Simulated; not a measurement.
# Sr2O3Ni, PBE: a self-consistent calculation at fixed positions

Program: an electronic-structure code (development build), plane waves with its own PAW datasets. The cell is a known structure type with other elements put in, then strained and with its atoms displaced. It was generated, and needn't be a real material.

## Input

Lengths are in Å, energies in eV and positions fractional. Keys for the starting density, mixing and convergence are left out.

```yaml
crystal:
  lattice:
    - [2.434164, 2.488718, -0.024394]
    - [2.41033, -2.465455, -0.002296]
    - [1.592668, 0.055617, -10.806636]
  atoms:
    - { symbol: Sr, position: [0.451822, 0.425847, 0.733405] }
    - { symbol: Sr, position: [0.563261, 0.563584, 0.274257] }
    - { symbol: O, position: [0.010336, 0.980977, 0.654294] }
    - { symbol: O, position: [0.991155, 0.005504, 0.340593] }
    - { symbol: Ni, position: [0.002899, 0.036881, 0.504052] }
    - { symbol: O, position: [0.508144, 0.495602, 0.500211] }
kpoints:
  mp_grid: { grid: [5, 5, 2], shift: [0.0, 0.0, 0.0] }
magnetization:
  spin_polarized: false
scf:
  occupations: { method: fermi_dirac }
  lower_state_search: "off"
hamiltonian:
  pseudopotentials: { kind: paw }
  xc: pbe
basis:
  ecutwfc: 420
```

## Result

- Free energy: -14631.7240 eV per cell, -2438.6207 eV per atom (its zero depends on the PAW datasets)
- Energy extrapolated to zero smearing: -14631.6486 eV per cell
- Valence electrons: 56
- k-points at the start of the run: 26
- Spin: not polarised

Electrons near each atom are the smooth valence density's integral over a sphere (radii in Å: Sr 1.40, O 0.95, Ni 1.38). The spheres may overlap, only waves up to 11 Å⁻¹ are summed, and the values aren't ionic charges.

| Atom | Electrons |
|---|---|
| Sr 1 | 8.10 |
| Sr 2 | 8.15 |
| O 3 | 5.79 |
| O 4 | 5.69 |
| Ni 5 | 18.44 |
| O 6 | 5.46 |

Long-wave Fourier components of the smooth valence density, as its integral over the cell times exp(-iG·r), in electrons:

| h k l | d, Å | Re | Im |
|---|---|---|---|
| 0 0 1 | 10.797 | -32.4 | 0.38 |
| 0 0 2 | 5.399 | 3.05 | -0.24 |
| 0 0 3 | 3.599 | -5.01 | 1.35 |
| 1 0 0 | 3.457 | 9.11 | 0.43 |
| 0 1 0 | 3.429 | 9.05 | -3.33 |
| 1 0 1 | 3.409 | -9.34 | -0.04 |
| 0 1 1 | 3.369 | -9.20 | 3.43 |
| 1 0 -1 | 3.188 | -17.0 | -0.16 |
| 0 1 -1 | 3.176 | -16.4 | 2.67 |
| 1 0 2 | 3.077 | 12.7 | -1.56 |
| 0 1 2 | 3.038 | 12.8 | -4.20 |
| 1 0 -2 | 2.770 | 14.2 | 0.73 |
| 0 1 -2 | 2.769 | 12.8 | -1.83 |
| 0 0 4 | 2.699 | 18.3 | -2.37 |

This state isn't known to be the ground state.
